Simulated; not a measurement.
# CeCuGa3, PBE: a self-consistent calculation at fixed positions

Program: an electronic-structure code (development build), plane waves with its own PAW datasets. The cell matches entry 4344612 of the Crystallography Open Database, at 0.982 times its volume per atom.

## Input

Lengths are in Å, energies in eV and positions fractional. Keys for the starting density, mixing and convergence are left out.

```yaml
crystal:
  lattice:
    - [0.0, 4.223568, 0.0]
    - [4.223568, 0.0, 0.0]
    - [2.111784, 2.111784, -5.187731]
  atoms:
    - { symbol: Ce, position: [0.1365, 0.1365, 0.727] }
    - { symbol: Cu, position: [0.5221, 0.5221, 0.9558] }
    - { symbol: Ga, position: [0.8858, 0.3858, 0.2284] }
    - { symbol: Ga, position: [0.3858, 0.8858, 0.2284] }
    - { symbol: Ga, position: [0.7504, 0.7504, 0.4992] }
kpoints:
  mp_grid: { grid: [5, 5, 4], shift: [0.0, 0.0, 0.5] }
magnetization:
  spin_polarized: false
scf:
  occupations: { method: fermi_dirac }
  lower_state_search: "off"
hamiltonian:
  pseudopotentials: { kind: paw }
  xc: pbe
basis:
  ecutwfc: 420
```

## Result

- Free energy: -24552.2090 eV per cell, -4910.4418 eV per atom (its zero depends on the PAW datasets)
- Energy extrapolated to zero smearing: -24552.0907 eV per cell
- Valence electrons: 70
- k-points at the start of the run: 30
- Spin: not polarised

Electrons near each atom are the smooth valence density's integral over a sphere (radii in Å: Ce 1.40, Cu 1.40, Ga 1.40). The spheres may overlap, only waves up to 11 Å⁻¹ are summed, and the values aren't ionic charges.

| Atom | Electrons |
|---|---|
| Ce 1 | 9.26 |
| Cu 2 | 18.81 |
| Ga 3 | 12.22 |
| Ga 4 | 12.22 |
| Ga 5 | 12.43 |

Long-wave Fourier components of the smooth valence density, as its integral over the cell times exp(-iG·r), in electrons:

| h k l | d, Å | Re | Im |
|---|---|---|---|
| 0 0 1 | 5.188 | 7.13 | -9.33 |
| 0 1 0 | 3.912 | -11.7 | 7.60 |
| 0 1 1 | 3.912 | -11.7 | -7.60 |
| 1 0 0 | 3.912 | -11.7 | 7.60 |
| 1 0 1 | 3.912 | -11.7 | -7.60 |
| 1 1 1 | 2.986 | 9.86 | 0.00 |
| 1 -1 0 | 2.986 | 9.86 | 0.00 |
| 0 1 2 | 2.676 | -15.7 | 4.91 |
| 0 1 -1 | 2.676 | -15.7 | -4.91 |
| 1 0 2 | 2.676 | -15.7 | 4.91 |
| 1 0 -1 | 2.676 | -15.7 | -4.91 |
| 0 0 2 | 2.594 | 0.58 | 1.80 |
| 1 1 0 | 2.588 | 1.90 | -23.5 |
| 1 1 2 | 2.588 | 1.90 | 23.5 |

This state isn't known to be the ground state.
